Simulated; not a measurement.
# PbBeS4Li2, PBE: a self-consistent calculation at fixed positions

Program: an electronic-structure code (development build), plane waves with its own PAW datasets. The cell is a crystal's, with a point defect. It was generated, and needn't be a real material.

## Input

Lengths are in Å, energies in eV and positions fractional. Keys for the starting density, mixing and convergence are left out.

```yaml
crystal:
  lattice:
    - [-3.17496, 3.219759, 3.754422]
    - [3.290242, -3.222435, 3.853564]
    - [3.214925, 3.2624, -3.756672]
  atoms:
    - { symbol: Pb, position: [0.982515, 0.978434, 0.0057] }
    - { symbol: Be, position: [0.468701, 0.459954, 0.99843] }
    - { symbol: S, position: [0.460319, 0.470252, 0.585494] }
    - { symbol: S, position: [0.517516, 0.08592, 0.983294] }
    - { symbol: S, position: [0.859731, 0.896415, 0.370539] }
    - { symbol: S, position: [0.125683, 0.555444, 0.994916] }
    - { symbol: Li, position: [0.796488, 0.258085, 0.518442] }
    - { symbol: Li, position: [0.217092, 0.67047, 0.481544] }
kpoints:
  mp_grid: { grid: [4, 4, 4], shift: [0.5, 0.5, 0.5] }
magnetization:
  spin_polarized: false
scf:
  occupations: { method: fermi_dirac }
  lower_state_search: "off"
hamiltonian:
  pseudopotentials: { kind: paw }
  xc: pbe
basis:
  ecutwfc: 420
```

## Result

- Free energy: -16020.4011 eV per cell, -2002.5501 eV per atom (its zero depends on the PAW datasets)
- Energy extrapolated to zero smearing: -16020.2853 eV per cell
- Valence electrons: 46
- k-points at the start of the run: 32
- Spin: not polarised

Electrons near each atom are the smooth valence density's integral over a sphere (radii in Å: Pb 1.40, Be 1.31, S 1.32, Li 1.40). The spheres may overlap, only waves up to 11 Å⁻¹ are summed, and the values aren't ionic charges.

| Atom | Electrons |
|---|---|
| Pb 1 | 11.83 |
| Be 2 | 1.59 |
| S 3 | 5.22 |
| S 4 | 5.18 |
| S 5 | 5.21 |
| S 6 | 5.28 |
| Li 7 | 3.10 |
| Li 8 | 3.03 |

Long-wave Fourier components of the smooth valence density, as its integral over the cell times exp(-iG·r), in electrons:

| h k l | d, Å | Re | Im |
|---|---|---|---|
| 0 1 0 | 5.017 | 6.99 | 1.97 |
| 0 1 -1 | 4.936 | 8.35 | 4.41 |
| 1 0 0 | 4.931 | 7.75 | 0.51 |
| 1 0 -1 | 4.871 | 6.18 | 1.87 |
| 0 0 1 | 4.619 | 8.75 | -0.66 |
| 1 -1 0 | 4.563 | 7.57 | 2.23 |
| 1 1 -1 | 3.803 | -3.26 | 2.59 |
| 1 -1 -1 | 3.251 | 1.74 | -0.64 |
| 1 -1 1 | 3.241 | 2.71 | -3.12 |
| 1 1 0 | 2.966 | 10.1 | 10.1 |
| 0 2 -1 | 2.953 | 9.45 | -3.40 |
| 1 1 -2 | 2.906 | 10.9 | 9.46 |
| 2 0 -1 | 2.890 | 10.3 | -5.71 |
| 0 1 1 | 2.751 | 9.50 | -2.38 |

This state isn't known to be the ground state.
